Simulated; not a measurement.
# Sr3P2O8, r2SCAN: a self-consistent calculation at fixed positions

Program: an electronic-structure code (development build), plane waves with its own PAW datasets. The cell is a crystal's, with a point defect. It was generated, and needn't be a real material. It carries a charge of +1 e.

## Input

Lengths are in Å, energies in eV and positions fractional. Keys for the starting density, mixing and convergence are left out.

```yaml
crystal:
  lattice:
    - [2.693727, 4.762598, -0.047379]
    - [-2.776661, 4.81048, 0.047354]
    - [-0.088316, -3.191044, 6.584261]
  atoms:
    - { symbol: Sr, position: [0.997445, 0.00427, 0.002326] }
    - { symbol: Sr, position: [0.791009, 0.790248, 0.379489] }
    - { symbol: Sr, position: [0.202899, 0.213842, 0.620534] }
    - { symbol: P, position: [0.595316, 0.594172, 0.783292] }
    - { symbol: O, position: [0.407871, 0.411295, 0.222869] }
    - { symbol: O, position: [0.676584, 0.671164, 0.010887] }
    - { symbol: O, position: [0.326996, 0.327006, 0.983276] }
    - { symbol: O, position: [0.719469, 0.253477, 0.694365] }
    - { symbol: O, position: [0.71856, 0.723061, 0.697812] }
    - { symbol: O, position: [0.25037, 0.721568, 0.696356] }
    - { symbol: O, position: [0.276576, 0.748944, 0.296943] }
    - { symbol: O, position: [0.736694, 0.285168, 0.303371] }
    - { symbol: P, position: [0.270262, 0.27776, 0.298836] }
kpoints:
  mp_grid: { grid: [4, 4, 3], shift: [0.5, 0.0, 0.0] }
magnetization:
  spin_polarized: true
scf:
  occupations: { method: fermi_dirac }
hamiltonian:
  pseudopotentials: { kind: paw }
  xc: r2scan
total_charge: 1
basis:
  ecutwfc: 500
```

## Result

- Free energy: -16740.1672 eV per cell, -1287.7052 eV per atom (its zero depends on the PAW datasets)
- Energy extrapolated to zero smearing: -16740.1426 eV per cell
- Valence electrons: 87
- k-points at the start of the run: 24
- Spin: collinear
- Total spin moment of the cell: about 1.0 μB

Electrons near each atom are the smooth valence density's integral over a sphere (radii in Å: Sr 1.40, P 1.39, O 0.95). The spheres may overlap, only waves up to 11 Å⁻¹ are summed, and the values aren't ionic charges. The spin moments are the program's own, from other spheres that don't overlap.

| Atom | Electrons | Spin moment, μB |
|---|---|---|
| Sr 1 | 8.05 | 0.04 |
| Sr 2 | 8.10 | 0.01 |
| Sr 3 | 8.04 | 0.01 |
| P 4 | 9.21 | 0.00 |
| O 5 | 5.79 | -0.04 |
| O 6 | 5.92 | 0.02 |
| O 7 | 5.47 | 0.11 |
| O 8 | 5.82 | 0.04 |
| O 9 | 5.86 | 0.01 |
| O 10 | 5.86 | 0.03 |
| O 11 | 5.52 | -0.08 |
| O 12 | 5.58 | 0.03 |
| P 13 | 5.35 | 0.17 |

Long-wave Fourier components of the smooth valence density, as the integral over the cell of the density times exp(-iG·r), in electrons:

| h k l | d, Å | Re | Im |
|---|---|---|---|
| 0 0 1 | 6.581 | -1.00 | 0.18 |
| 0 1 0 | 4.681 | -5.37 | 1.34 |
| 1 1 -1 | 4.652 | -4.77 | 3.13 |
| 1 0 0 | 4.552 | -4.74 | 1.53 |
| 1 1 0 | 4.306 | 5.13 | 0.91 |
| 1 0 -1 | 4.304 | 1.62 | -2.36 |
| 0 1 -1 | 4.254 | 1.39 | -2.07 |
| 0 1 1 | 3.488 | -2.68 | 0.57 |
| 1 1 -2 | 3.437 | -8.36 | -1.76 |
| 1 0 1 | 3.358 | -3.07 | 0.52 |
| 0 0 2 | 3.291 | -11.0 | -2.88 |
| 1 0 -2 | 3.073 | 13.0 | -0.65 |
| 1 1 1 | 3.045 | 8.93 | -2.95 |
| 0 1 -2 | 3.001 | 12.1 | -1.92 |

This state isn't known to be the ground state.
